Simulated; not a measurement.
# Ti2Ge2Gd2, r2SCAN: a self-consistent calculation at fixed positions

Program: an electronic-structure code (development build), plane waves with its own PAW datasets. The cell matches entry 1522057 of the Crystallography Open Database, at 1.042 times its volume per atom.

## Input

Lengths are in Å, energies in eV and positions fractional. Keys for the starting density, mixing and convergence are left out.

```yaml
crystal:
  lattice:
    - [4.12559266, 0.0, 0.0]
    - [0.0, 4.12559266, 0.0]
    - [0.0, 0.0, 7.83244121]
  atoms:
    - { symbol: Ti, position: [0.75, 0.25, 0.0] }
    - { symbol: Ti, position: [0.25, 0.75, 0.0] }
    - { symbol: Ge, position: [0.25, 0.25, 0.237] }
    - { symbol: Ge, position: [0.75, 0.75, 0.763] }
    - { symbol: Gd, position: [0.25, 0.25, 0.652] }
    - { symbol: Gd, position: [0.75, 0.75, 0.348] }
kpoints:
  mp_grid: { grid: [4, 4, 3], shift: [0.5, 0.5, 0.0] }
magnetization:
  spin_polarized: true
scf:
  occupations: { method: fermi_dirac }
hamiltonian:
  pseudopotentials: { kind: paw }
  xc: r2scan
basis:
  ecutwfc: 500
```

## Result

- Free energy: -32311.7852 eV per cell, -5385.2975 eV per atom (its zero depends on the PAW datasets)
- Energy extrapolated to zero smearing: -32311.7398 eV per cell
- Valence electrons: 88
- k-points at the start of the run: 6
- Spin: collinear
- Total spin moment of the cell: about 13.5 μB

Electrons near each atom are the smooth valence density's integral over a sphere (radii in Å: Ti 1.40, Ge 1.40, Gd 1.40). The spheres may overlap, only waves up to 11 Å⁻¹ are summed, and the values aren't ionic charges. The spin moments are the program's own, from other spheres that don't overlap.

| Atom | Electrons | Spin moment, μB |
|---|---|---|
| Ti 1 | 10.78 | -0.79 |
| Ti 2 | 10.78 | -0.79 |
| Ge 3 | 13.17 | -0.03 |
| Ge 4 | 13.17 | -0.03 |
| Gd 5 | 15.69 | 7.27 |
| Gd 6 | 15.69 | 7.27 |

Long-wave Fourier components of the smooth valence density, as its integral over the cell times exp(-iG·r), in electrons:

| h k l | d, Å | Re | Im |
|---|---|---|---|
| 0 0 1 | 7.832 | 5.37 | 0.00 |
| 0 0 2 | 3.916 | -13.0 | 0.00 |
| 0 1 1 | 3.650 | -1.81 | 0.00 |
| 0 1 -1 | 3.650 | 1.81 | 0.00 |
| 1 0 1 | 3.650 | -1.81 | 0.00 |
| 1 0 -1 | 3.650 | 1.81 | 0.00 |
| 1 1 0 | 2.917 | -25.3 | 0.00 |
| 1 -1 0 | 2.917 | 25.3 | 0.00 |
| 0 1 2 | 2.840 | -21.5 | 0.00 |
| 0 1 -2 | 2.840 | 21.5 | 0.00 |
| 1 0 2 | 2.840 | -21.5 | 0.00 |
| 1 0 -2 | 2.840 | 21.5 | 0.00 |
| 1 1 1 | 2.734 | 22.8 | 0.00 |
| 1 1 -1 | 2.734 | 22.8 | 0.00 |

This state isn't known to be the ground state.
